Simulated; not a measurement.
# YbMn2Sb2TbBi2ClO4, BLYP: a self-consistent calculation at fixed positions

Program: an electronic-structure code (development build), plane waves with its own PAW datasets. The cell is a stack of two films. It was generated, and needn't be a real material.

## Input

Lengths are in Å, energies in eV and positions fractional. Keys for the starting density, mixing and convergence are left out.

```yaml
crystal:
  lattice:
    - [4.212705, -0.002875, 0.026157]
    - [-1.129968, -8.684472, -0.037424]
    - [0.050578, 0.02843, 8.167695]
  atoms:
    - { symbol: Yb, position: [0.762262, 0.070162, 0.218479] }
    - { symbol: Mn, position: [0.439214, 0.438839, 0.196727] }
    - { symbol: Mn, position: [0.091486, 0.718582, 0.258984] }
    - { symbol: Sb, position: [0.598052, 0.727252, 0.041439] }
    - { symbol: Sb, position: [0.957726, 0.43657, 0.411912] }
    - { symbol: Tb, position: [0.404654, 0.775256, 0.619451] }
    - { symbol: Bi, position: [0.879906, 0.490106, 0.852565] }
    - { symbol: Bi, position: [0.878395, 0.051501, 0.861533] }
    - { symbol: Cl, position: [0.376684, 0.276336, 0.623544] }
    - { symbol: O, position: [0.892974, 0.633564, 0.62744] }
    - { symbol: O, position: [0.366191, 0.619643, 0.848984] }
    - { symbol: O, position: [0.878266, 0.925376, 0.624338] }
    - { symbol: O, position: [0.378016, 0.931895, 0.859557] }
kpoints:
  mp_grid: { grid: [4, 2, 3], shift: [0.5, 0.0, 0.0] }
magnetization:
  spin_polarized: false
scf:
  occupations: { method: fermi_dirac, width: 0.0739 }
  lower_state_search: "off"
hamiltonian:
  pseudopotentials: { kind: paw }
  xc: blyp
basis:
  ecutwfc: 420
```

## Result

- Free energy: -72801.5961 eV per cell, -5600.1228 eV per atom (its zero depends on the PAW datasets)
- Energy extrapolated to zero smearing: -72801.3612 eV per cell
- Valence electrons: 164
- k-points at the start of the run: 12
- Spin: not polarised

Electrons near each atom are the smooth valence density's integral over a sphere (radii in Å: Yb 1.40, Mn 1.40, Sb 1.40, Tb 1.40, Bi 1.40, Cl 1.28, O 0.95). The spheres may overlap, only waves up to 11 Å⁻¹ are summed, and the values aren't ionic charges.

| Atom | Electrons |
|---|---|
| Yb 1 | 21.96 |
| Mn 2 | 14.12 |
| Mn 3 | 14.14 |
| Sb 4 | 13.26 |
| Sb 5 | 13.03 |
| Tb 6 | 16.85 |
| Bi 7 | 12.73 |
| Bi 8 | 12.74 |
| Cl 9 | 6.16 |
| O 10 | 5.60 |
| O 11 | 5.73 |
| O 12 | 5.57 |
| O 13 | 5.60 |

Long-wave Fourier components of the smooth valence density, as its integral over the cell times exp(-iG·r), in electrons:

| h k l | d, Å | Re | Im |
|---|---|---|---|
| 0 1 0 | 8.685 | -6.96 | 26.5 |
| 0 0 1 | 8.167 | 8.14 | -5.33 |
| 0 1 -1 | 5.971 | 19.7 | -3.36 |
| 0 1 1 | 5.929 | -5.76 | 4.80 |
| 0 2 0 | 4.343 | 13.6 | -7.32 |
| 1 0 0 | 4.178 | 2.44 | 19.2 |
| 0 0 2 | 4.083 | -31.1 | -8.98 |
| 1 -1 0 | 3.969 | -15.3 | 27.6 |
| 0 2 -1 | 3.845 | 19.9 | -12.6 |
| 0 2 1 | 3.823 | 7.50 | -19.9 |
| 1 0 1 | 3.737 | -2.37 | 9.86 |
| 0 1 -2 | 3.705 | -23.0 | 15.8 |
| 1 0 -1 | 3.702 | -19.5 | 16.1 |
| 0 1 2 | 3.686 | 6.65 | -3.41 |

This state isn't known to be the ground state.
